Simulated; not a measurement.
# HoBi2O4Au, a composed functional: a self-consistent calculation at fixed positions

Program: an electronic-structure code (development build), plane waves with its own PAW datasets. The cell is a known structure type with other elements put in, then strained and with its atoms displaced. It was generated, and needn't be a real material.

## Input

Lengths are in Å, energies in eV and positions fractional. Keys for the starting density, mixing and convergence are left out.

```yaml
crystal:
  lattice:
    - [3.588693, 0.036879, -0.018275]
    - [0.036879, 3.756506, 0.074453]
    - [-0.044588, 0.181652, 8.899145]
  atoms:
    - { symbol: Ho, position: [0.975332, 0.983411, 0.992844] }
    - { symbol: Bi, position: [0.506303, 0.512876, 0.737818] }
    - { symbol: Bi, position: [0.487087, 0.509228, 0.259186] }
    - { symbol: O, position: [0.496959, 0.991904, 0.87456] }
    - { symbol: O, position: [0.989975, 0.525213, 0.856715] }
    - { symbol: O, position: [0.537294, 0.018203, 0.14848] }
    - { symbol: O, position: [0.000701, 0.489737, 0.147927] }
    - { symbol: Au, position: [0.020906, 0.967001, 0.500826] }
kpoints:
  mp_grid: { grid: [5, 5, 2], shift: [0.5, 0.5, 0.0] }
magnetization:
  spin_polarized: false
scf:
  occupations: { method: fermi_dirac }
  lower_state_search: standard
hamiltonian:
  pseudopotentials: { kind: paw }
  xc: { exchange: r2scan, correlation: pbe }
basis:
  ecutwfc: 500
```

## Result

- Free energy: -51582.4043 eV per cell, -6447.8005 eV per atom (its zero depends on the PAW datasets)
- Energy extrapolated to zero smearing: -51582.2402 eV per cell
- Valence electrons: 94
- k-points at the start of the run: 26
- Spin: not polarised

Electrons near each atom are the smooth valence density's integral over a sphere (radii in Å: Ho 1.40, Bi 1.40, O 0.95, Au 1.40). The spheres may overlap, only waves up to 11 Å⁻¹ are summed, and the values aren't ionic charges.

| Atom | Electrons |
|---|---|
| Ho 1 | 19.49 |
| Bi 2 | 12.92 |
| Bi 3 | 13.08 |
| O 4 | 5.91 |
| O 5 | 5.92 |
| O 6 | 5.88 |
| O 7 | 5.91 |
| Au 8 | 17.81 |

Long-wave Fourier components of the smooth valence density, as its integral over the cell times exp(-iG·r), in electrons:

| h k l | d, Å | Re | Im |
|---|---|---|---|
| 0 0 1 | 8.893 | 14.6 | 0.28 |
| 0 0 2 | 4.447 | 6.31 | 1.22 |
| 0 1 0 | 3.754 | 9.99 | 5.94 |
| 1 0 0 | 3.588 | 10.1 | 1.52 |
| 0 1 1 | 3.509 | 1.82 | -0.70 |
| 0 1 -1 | 3.409 | 5.37 | -1.58 |
| 1 0 -1 | 3.340 | 3.00 | 3.73 |
| 1 0 1 | 3.315 | 2.22 | 5.66 |
| 0 0 3 | 2.965 | -11.0 | 4.15 |
| 0 1 2 | 2.927 | 38.9 | 4.27 |
| 0 1 -2 | 2.813 | 40.8 | 1.25 |
| 1 0 -2 | 2.807 | 36.6 | -0.53 |
| 1 0 2 | 2.778 | 37.5 | 1.46 |
| 1 1 0 | 2.620 | 19.2 | 4.57 |

This state isn't known to be the ground state.
